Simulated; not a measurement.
# Cr2S2, a composed functional: a self-consistent calculation at fixed positions

Program: an electronic-structure code (development build), plane waves with its own PAW datasets. The cell is a known structure type with other elements put in, at an estimated volume. It was generated, and needn't be a real material.

## Input

Lengths are in Å, energies in eV and positions fractional. Keys for the starting density, mixing and convergence are left out.

```yaml
crystal:
  lattice:
    - [3.566541, 0.0, 0.0]
    - [-1.783271, 3.088718, 0.0]
    - [0.0, 0.0, 5.827093]
  atoms:
    - { symbol: Cr, position: [0.0, 0.0, 0.0], spin: 3.0 }
    - { symbol: Cr, position: [0.0, 0.0, 0.5], spin: 3.0 }
    - { symbol: S, position: [0.33333, 0.66667, 0.25] }
    - { symbol: S, position: [0.66666, 0.33333, 0.75] }
kpoints:
  mp_grid: { grid: [4, 4, 2], shift: [0, 0, 0] }
magnetization:
  spin_polarized: true
scf:
  occupations: { method: fermi_dirac, width: 0.0726 }
hamiltonian:
  pseudopotentials: { kind: paw }
  xc: { preset: r2scan0, exx: 0.054 }
basis:
  ecutwfc: 500
```

## Result

The hybrid ran on the mesh above. Its free energy and density were then corrected to a 6×6×3 mesh, by adding the change that an r2SCAN run showed between the two meshes.

- Free energy: -8579.5580 eV per cell, -2144.8895 eV per atom (its zero depends on the PAW datasets)
- Valence electrons: 40
- k-points at the start of the run: 8
- Spin: collinear
- Total spin moment of the cell: about 8.2 μB

Electrons near each atom are the smooth valence density's integral over a sphere (radii in Å: Cr 1.40, S 1.32). The spheres may overlap, only waves up to 11 Å⁻¹ are summed, and the values aren't ionic charges. The spin moments are the program's own, from other spheres that don't overlap.

| Atom | Electrons | Spin moment, μB |
|---|---|---|
| Cr 1 | 13.21 | 3.52 |
| Cr 2 | 13.21 | 3.52 |
| S 3 | 5.55 | -0.06 |
| S 4 | 5.55 | -0.06 |

Long-wave Fourier components of the smooth valence density, as its integral over the cell times exp(-iG·r), in electrons:

| h k l | d, Å | Re | Im |
|---|---|---|---|
| 1 0 0 | 3.089 | 16.4 | 0.00 |
| 1 -1 0 | 3.089 | 16.4 | 0.00 |
| 0 1 0 | 3.089 | 16.4 | 0.00 |
| 0 0 2 | 2.913 | 13.4 | 0.00 |
| 1 0 1 | 2.729 | -3.84 | 0.00 |
| 1 0 -1 | 2.729 | 3.84 | 0.00 |
| 1 -1 1 | 2.729 | 3.84 | 0.00 |
| 1 -1 -1 | 2.729 | -3.84 | 0.00 |
| 0 1 1 | 2.729 | 3.84 | 0.00 |
| 0 1 -1 | 2.729 | -3.84 | 0.00 |
| 1 0 2 | 2.119 | 15.3 | 0.00 |
| 1 0 -2 | 2.119 | 15.3 | 0.00 |
| 1 -1 2 | 2.119 | 15.3 | 0.00 |
| 1 -1 -2 | 2.119 | 15.3 | 0.00 |

This state isn't known to be the ground state. A hybrid can settle in a wrong state on a partly filled d or f shell, so these values are doubtful.
